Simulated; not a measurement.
# Lu2Si2O7, PBE: a self-consistent calculation at fixed positions

Program: an electronic-structure code (development build), plane waves with its own PAW datasets. The cell is a slab in vacuum. It was generated, and needn't be a real material.

## Input

Lengths are in Å, energies in eV and positions fractional. Keys for the starting density, mixing and convergence are left out.

```yaml
crystal:
  lattice:
    - [5.602811, 0.0, 0.0]
    - [-1.653466, 5.519274, 0.0]
    - [0.0, 0.0, 18.23007979]
  atoms:
    - { symbol: Lu, position: [0.44402, 0.841465, 0.60528398] }
    - { symbol: Lu, position: [0.836392, 0.445076, 0.60080781] }
    - { symbol: Si, position: [0.29117, 0.302521, 0.49654131] }
    - { symbol: Si, position: [0.826126, 0.837752, 0.44998959] }
    - { symbol: O, position: [0.060321, 0.059768, 0.46947965] }
    - { symbol: O, position: [0.420592, 0.41725, 0.41715926] }
    - { symbol: O, position: [0.719466, 0.728045, 0.52869687] }
    - { symbol: O, position: [0.505915, 0.19369, 0.54542165] }
    - { symbol: O, position: [0.924907, 0.612116, 0.39471602] }
    - { symbol: O, position: [0.64163, 0.91826, 0.39738697] }
    - { symbol: O, position: [0.199567, 0.50384, 0.5486776] }
kpoints:
  mp_grid: { grid: [4, 3, 1], shift: [0.5, 0.0, 0.0] }
magnetization:
  spin_polarized: false
scf:
  occupations: { method: fermi_dirac }
hamiltonian:
  pseudopotentials: { kind: paw }
  xc: pbe
basis:
  ecutwfc: 420
```

## Result

- Free energy: -34708.5175 eV per cell, -3155.3198 eV per atom (its zero depends on the PAW datasets)
- Energy extrapolated to zero smearing: -34708.3257 eV per cell
- Valence electrons: 100
- k-points at the start of the run: 6
- Spin: not polarised

Electrons near each atom are the smooth valence density's integral over a sphere (radii in Å: Lu 1.40, Si 1.40, O 0.95). The spheres may overlap, only waves up to 11 Å⁻¹ are summed, and the values aren't ionic charges.

| Atom | Electrons |
|---|---|
| Lu 1 | 22.73 |
| Lu 2 | 22.78 |
| Si 3 | 6.05 |
| Si 4 | 6.98 |
| O 5 | 5.93 |
| O 6 | 5.53 |
| O 7 | 5.82 |
| O 8 | 5.75 |
| O 9 | 5.34 |
| O 10 | 5.59 |
| O 11 | 5.80 |

Long-wave Fourier components of the smooth valence density, as its integral over the cell times exp(-iG·r), in electrons:

| h k l | d, Å | Re | Im |
|---|---|---|---|
| 0 0 1 | 18.230 | -84.4 | 21.2 |
| 0 0 2 | 9.115 | 45.4 | -32.9 |
| 0 0 3 | 6.077 | -0.60 | 31.2 |
| 0 1 0 | 5.519 | -11.5 | 12.6 |
| 1 0 0 | 5.367 | -11.8 | 13.4 |
| 0 1 1 | 5.282 | 5.62 | -14.5 |
| 0 1 -1 | 5.282 | 13.1 | -3.92 |
| 1 0 1 | 5.149 | 6.48 | -17.0 |
| 1 0 -1 | 5.149 | 12.1 | -3.63 |
| 0 1 2 | 4.721 | 1.86 | 9.90 |
| 0 1 -2 | 4.721 | -9.50 | -8.17 |
| 1 0 2 | 4.625 | 1.68 | 13.0 |
| 1 0 -2 | 4.625 | -7.73 | -7.92 |
| 0 0 4 | 4.558 | -32.1 | -19.2 |

This state isn't known to be the ground state.
